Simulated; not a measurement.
# NbP, a composed functional: a self-consistent calculation at fixed positions

Program: an electronic-structure code (development build), plane waves with its own PAW datasets. The cell is a known structure type with other elements put in, at an estimated volume. It was generated, and needn't be a real material.

## Input

Lengths are in Å, energies in eV and positions fractional. Keys for the starting density, mixing and convergence are left out.

```yaml
crystal:
  lattice:
    - [0.0, 2.522805, 2.522805]
    - [2.522805, 0.0, 2.522805]
    - [2.522805, 2.522805, 0.0]
  atoms:
    - { symbol: Nb, position: [0.0, 0.0, 0.0] }
    - { symbol: P, position: [0.25, 0.25, 0.25] }
kpoints:
  mp_grid: { grid: [6, 6, 6], shift: [0.0, 0.0, 0.0] }
magnetization:
  spin_polarized: false
scf:
  occupations: { method: gaussian, width: 0.0601 }
  lower_state_search: "off"
hamiltonian:
  pseudopotentials: { kind: paw }
  xc: { exchange: pbe, correlation: pbe }
basis:
  ecutwfc: 420
```

## Result

- Free energy: -5306.4351 eV per cell, -2653.2175 eV per atom (its zero depends on the PAW datasets)
- Energy extrapolated to zero smearing: -5306.4340 eV per cell
- Valence electrons: 18
- k-points at the start of the run: 16
- Spin: not polarised

Electrons near each atom are the smooth valence density's integral over a sphere (radii in Å: Nb 1.40, P 1.39). The spheres may overlap, only waves up to 11 Å⁻¹ are summed, and the values aren't ionic charges.

| Atom | Electrons |
|---|---|
| Nb 1 | 12.23 |
| P 2 | 5.97 |

Long-wave Fourier components of the smooth valence density, as its integral over the cell times exp(-iG·r), in electrons:

| h k l | d, Å | Re | Im |
|---|---|---|---|
| 0 0 1 | 2.913 | 6.60 | -1.75 |
| 0 1 0 | 2.913 | 6.60 | -1.75 |
| 1 0 0 | 2.913 | 6.60 | -1.75 |
| 1 1 1 | 2.913 | 6.60 | 1.75 |
| 0 1 1 | 2.523 | 4.32 | 0.00 |
| 1 0 1 | 2.523 | 4.32 | 0.00 |
| 1 1 0 | 2.523 | 4.32 | 0.00 |
| 0 1 -1 | 1.784 | 3.02 | 0.00 |
| 1 0 -1 | 1.784 | 3.02 | 0.00 |
| 1 1 2 | 1.784 | 3.02 | 0.00 |
| 1 2 1 | 1.784 | 3.02 | 0.00 |
| 1 -1 0 | 1.784 | 3.02 | 0.00 |
| 2 1 1 | 1.784 | 3.02 | 0.00 |
| 0 1 2 | 1.521 | 1.85 | -0.22 |

This state isn't known to be the ground state.
